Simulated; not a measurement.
# SbNi2Li3O6S, r2SCAN: a self-consistent calculation at fixed positions

Program: an electronic-structure code (development build), plane waves with its own PAW datasets. The cell is a crystal's, with a point defect. It was generated, and needn't be a real material.

## Input

Lengths are in Å, energies in eV and positions fractional. Keys for the starting density, mixing and convergence are left out.

```yaml
crystal:
  lattice:
    - [2.708842, 4.722007, 0.081713]
    - [2.862545, -4.810838, 0.006204]
    - [1.786203, -0.070681, -5.149996]
  atoms:
    - { symbol: Sb, position: [0.02918, 0.015023, 0.001108] }
    - { symbol: Ni, position: [0.341612, 0.655757, 0.99914] }
    - { symbol: Ni, position: [0.665722, 0.339349, 0.997314] }
    - { symbol: Li, position: [0.16757, 0.835171, 0.520173] }
    - { symbol: Li, position: [0.847102, 0.172803, 0.507343] }
    - { symbol: Li, position: [0.500343, 0.511022, 0.490843] }
    - { symbol: O, position: [0.752299, 0.761481, 0.756125] }
    - { symbol: O, position: [0.251677, 0.234306, 0.209131] }
    - { symbol: O, position: [0.409857, 0.082459, 0.776768] }
    - { symbol: O, position: [0.90085, 0.60581, 0.224307] }
    - { symbol: O, position: [0.594369, 0.929671, 0.214825] }
    - { symbol: O, position: [0.107794, 0.419633, 0.759287] }
    - { symbol: S, position: [0.069998, 0.65012, 0.859286] }
kpoints:
  mp_grid: { grid: [4, 4, 4], shift: [0.5, 0.5, 0.5] }
magnetization:
  spin_polarized: false
scf:
  occupations: { method: cold, width: 0.0446 }
  lower_state_search: "off"
hamiltonian:
  pseudopotentials: { kind: paw }
  xc: r2scan
basis:
  ecutwfc: 500
```

## Result

- Free energy: -23113.5046 eV per cell, -1777.9619 eV per atom (its zero depends on the PAW datasets)
- Energy extrapolated to zero smearing: -23113.5056 eV per cell
- Valence electrons: 102
- k-points at the start of the run: 32
- Spin: not polarised

Electrons near each atom are the smooth valence density's integral over a sphere (radii in Å: Sb 1.40, Ni 1.38, Li 1.40, O 0.95, S 1.32). The spheres may overlap, only waves up to 11 Å⁻¹ are summed, and the values aren't ionic charges.

| Atom | Electrons |
|---|---|
| Sb 1 | 13.54 |
| Ni 2 | 18.40 |
| Ni 3 | 18.04 |
| Li 4 | 3.63 |
| Li 5 | 2.65 |
| Li 6 | 2.75 |
| O 7 | 5.62 |
| O 8 | 5.75 |
| O 9 | 5.68 |
| O 10 | 5.67 |
| O 11 | 5.59 |
| O 12 | 5.91 |
| S 13 | 7.89 |

Long-wave Fourier components of the smooth valence density, as its integral over the cell times exp(-iG·r), in electrons:

| h k l | d, Å | Re | Im |
|---|---|---|---|
| 0 0 1 | 5.177 | 44.8 | 4.23 |
| 1 -1 0 | 4.764 | -3.68 | -2.96 |
| 0 1 0 | 4.676 | -6.62 | 2.64 |
| 1 0 0 | 4.577 | -2.00 | -3.56 |
| 0 1 1 | 4.097 | -8.62 | -2.53 |
| 1 0 1 | 3.987 | -1.56 | -0.61 |
| 1 -1 -1 | 3.535 | -4.54 | 0.87 |
| 1 -1 1 | 3.477 | -4.39 | -4.63 |
| 0 1 -1 | 3.064 | -4.66 | 1.37 |
| 1 0 -1 | 3.055 | -7.13 | -4.29 |
| 1 -2 0 | 2.754 | 28.2 | 0.41 |
| 1 1 1 | 2.726 | 22.5 | -0.55 |
| 2 -1 0 | 2.693 | 27.3 | -3.66 |
| 1 1 0 | 2.646 | 13.5 | 0.56 |

This state isn't known to be the ground state.
